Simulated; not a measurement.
# LaCoScB2, a composed functional: a self-consistent calculation at fixed positions

Program: an electronic-structure code (development build), plane waves with its own PAW datasets. The cell is a crystal's, with a point defect. It was generated, and needn't be a real material.

## Input

Lengths are in Å, energies in eV and positions fractional. Keys for the starting density, mixing and convergence are left out.

```yaml
crystal:
  lattice:
    - [0.016521, 3.925161, -0.014245]
    - [3.799368, 0.016521, 0.03779]
    - [1.854564, 1.990963, -5.516425]
  atoms:
    - { symbol: La, position: [0.958806, 0.977737, 0.976743] }
    - { symbol: Co, position: [0.750201, 0.267707, 0.493343] }
    - { symbol: Sc, position: [0.252721, 0.802184, 0.497402] }
    - { symbol: B, position: [0.376386, 0.338485, 0.264987] }
    - { symbol: B, position: [0.624748, 0.660741, 0.739333] }
kpoints:
  mp_grid: { grid: [5, 5, 3], shift: [0.5, 0.0, 0.5] }
magnetization:
  spin_polarized: false
scf:
  occupations: { method: fermi_dirac }
  lower_state_search: "off"
hamiltonian:
  pseudopotentials: { kind: paw }
  xc: { exchange: r2scan, correlation: pbe }
basis:
  ecutwfc: 500
```

## Result

- Free energy: -13847.7439 eV per cell, -2769.5488 eV per atom (its zero depends on the PAW datasets)
- Energy extrapolated to zero smearing: -13847.6614 eV per cell
- Valence electrons: 45
- k-points at the start of the run: 38
- Spin: not polarised

Electrons near each atom are the smooth valence density's integral over a sphere (radii in Å: La 1.40, Co 1.39, Sc 1.40, B 1.15). The spheres may overlap, only waves up to 11 Å⁻¹ are summed, and the values aren't ionic charges.

| Atom | Electrons |
|---|---|
| La 1 | 8.20 |
| Co 2 | 16.70 |
| Sc 3 | 9.98 |
| B 4 | 2.65 |
| B 5 | 2.63 |

Long-wave Fourier components of the smooth valence density, as its integral over the cell times exp(-iG·r), in electrons:

| h k l | d, Å | Re | Im |
|---|---|---|---|
| 0 0 1 | 5.527 | -17.2 | 0.36 |
| 1 0 1 | 3.707 | 3.12 | -4.16 |
| 1 0 0 | 3.690 | 2.45 | 7.81 |
| 0 1 0 | 3.614 | 4.14 | -5.98 |
| 0 1 1 | 3.571 | 0.74 | 8.17 |
| 0 0 2 | 2.764 | 18.7 | 2.25 |
| 1 1 1 | 2.741 | -12.3 | 4.44 |
| 1 -1 0 | 2.718 | -11.9 | -2.73 |
| 1 0 2 | 2.696 | 3.77 | 7.72 |
| 1 0 -1 | 2.677 | 4.62 | -5.75 |
| 0 1 -1 | 2.671 | 5.11 | 6.44 |
| 0 1 2 | 2.619 | 5.50 | -5.09 |
| 1 1 0 | 2.465 | 18.1 | -2.00 |
| 1 -1 1 | 2.458 | 18.0 | 4.06 |

This state isn't known to be the ground state.
